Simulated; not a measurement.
# MnCo, revPBE: a self-consistent calculation at fixed positions

Program: an electronic-structure code (development build), plane waves with its own PAW datasets. The cell is a known structure type with other elements put in, at an estimated volume. It was generated, and needn't be a real material.

## Input

Lengths are in Å, energies in eV and positions fractional. Keys for the starting density, mixing and convergence are left out.

```yaml
crystal:
  lattice:
    - [2.96043016, 0.0, 0.0]
    - [0.0, 2.96043016, 0.0]
    - [0.0, 0.0, 2.96043016]
  atoms:
    - { symbol: Mn, position: [0.0, 0.0, 0.0], spin: 3.55, spin_axis: [0.0, 0.0, 1.0] }
    - { symbol: Co, position: [0.5, 0.5, 0.5], spin: 2.37, spin_axis: [0.33189, 0.0, -0.94332] }
kpoints:
  mp_grid: { grid: [6, 6, 6], shift: [0.0, 0.0, 0.0] }
magnetization:
  noncollinear: true
  spin_orbit: false
scf:
  occupations: { method: gaussian, width: 0.062 }
hamiltonian:
  pseudopotentials: { kind: paw }
  xc: revpbe
basis:
  ecutwfc: 420
```

## Result

The moments were held by a constraint that the input above leaves out: spin_locking {"lock_directions": true}.

- Free energy: -9031.4307 eV per cell, -4515.7154 eV per atom (its zero depends on the PAW datasets)
- Energy extrapolated to zero smearing: -9031.4253 eV per cell
- Valence electrons: 32
- k-points at the start of the run: 20
- Spin: spinor wavefunctions
- Total spin moment of the cell: about (0.0, 0.0, 3.6) μB

Electrons near each atom are the smooth valence density's integral over a sphere (radii in Å: Mn 1.40, Co 1.39). The spheres may overlap, only waves up to 11 Å⁻¹ are summed, and the values aren't ionic charges. The spin moments are the program's own, under a smooth weight round each atom that overlaps its neighbours', so an atom can show some of a neighbour's spin and they needn't add up to the total.

| Atom | Electrons | Spin moment (x, y, z), μB |
|---|---|---|
| Mn 1 | 14.59 | 0.00, 0.00, 3.29 |
| Co 2 | 16.74 | 0.00, 0.00, 0.09 |

Long-wave Fourier components of the smooth valence density, as its integral over the cell times exp(-iG·r), in electrons:

| h k l | d, Å | Re | Im |
|---|---|---|---|
| 0 0 1 | 2.960 | -2.24 | 0.00 |
| 0 1 0 | 2.960 | -2.24 | 0.00 |
| 1 0 0 | 2.960 | -2.24 | 0.00 |
| 0 1 1 | 2.093 | 17.7 | 0.00 |
| 0 1 -1 | 2.093 | 17.7 | 0.00 |
| 1 0 1 | 2.093 | 17.7 | 0.00 |
| 1 0 -1 | 2.093 | 17.7 | 0.00 |
| 1 1 0 | 2.093 | 17.7 | 0.00 |
| 1 -1 0 | 2.093 | 17.7 | 0.00 |
| 1 1 1 | 1.709 | -1.92 | 0.00 |
| 1 1 -1 | 1.709 | -1.92 | 0.00 |
| 1 -1 1 | 1.709 | -1.92 | 0.00 |
| 1 -1 -1 | 1.709 | -1.92 | 0.00 |
| 0 0 2 | 1.480 | 12.1 | 0.00 |
